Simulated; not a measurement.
# Th, r2SCAN: a self-consistent calculation at fixed positions

Program: an electronic-structure code (development build), plane waves with its own PAW datasets. The system is an isolated atom, molecule or cluster in a periodic box.

## Input

Lengths are in Å, energies in eV and positions fractional. Keys for the starting density, mixing and convergence are left out.

```yaml
crystal:
  lattice:
    - [10.039587, 0.0, 0.0]
    - [0.0, 9.434172, 0.0]
    - [0.0, 0.0, 10.814244]
  atoms:
    - { symbol: Th, position: [0.117767, 0.110405, 0.943659] }
kpoints:
  mp_grid: { grid: [1, 1, 1], shift: [0.0, 0.0, 0.0] }
magnetization:
  spin_polarized: false
scf:
  occupations: { method: fermi_dirac, width: 0.1072 }
  lower_state_search: "off"
hamiltonian:
  pseudopotentials: { kind: paw }
  xc: r2scan
basis:
  ecutwfc: 500
```

## Result

- Free energy: -13237.6763 eV per cell, -13237.6763 eV per atom (its zero depends on the PAW datasets)
- Energy extrapolated to zero smearing: -13237.4258 eV per cell
- Valence electrons: 12
- k-points at the start of the run: 1
- Spin: not polarised

Electrons near each atom are the smooth valence density's integral over a sphere (radii in Å: Th 1.40). The spheres may overlap, only waves up to 11 Å⁻¹ are summed, and the values aren't ionic charges.

| Atom | Electrons |
|---|---|
| Th 1 | 8.35 |

Long-wave Fourier components of the smooth valence density, as its integral over the cell times exp(-iG·r), in electrons:

| h k l | d, Å | Re | Im |
|---|---|---|---|
| 0 0 1 | 10.814 | 10.0 | 3.71 |
| 1 0 0 | 10.040 | 7.76 | -7.08 |
| 0 1 0 | 9.434 | 7.93 | -6.60 |
| 1 0 1 | 7.358 | 8.74 | -3.55 |
| 1 0 -1 | 7.358 | 4.33 | -8.38 |
| 0 1 1 | 7.109 | 8.74 | -3.09 |
| 0 1 -1 | 7.109 | 4.63 | -8.03 |
| 1 1 0 | 6.875 | 1.25 | -9.03 |
| 1 -1 0 | 6.875 | 9.10 | -0.42 |
| 1 1 1 | 5.802 | 3.88 | -7.26 |
| 1 1 -1 | 5.802 | -1.77 | -8.04 |
| 1 -1 1 | 5.802 | 7.85 | 2.49 |
| 1 -1 -1 | 5.802 | 7.59 | -3.21 |
| 0 0 2 | 5.407 | 6.04 | 5.17 |

This state isn't known to be the ground state.
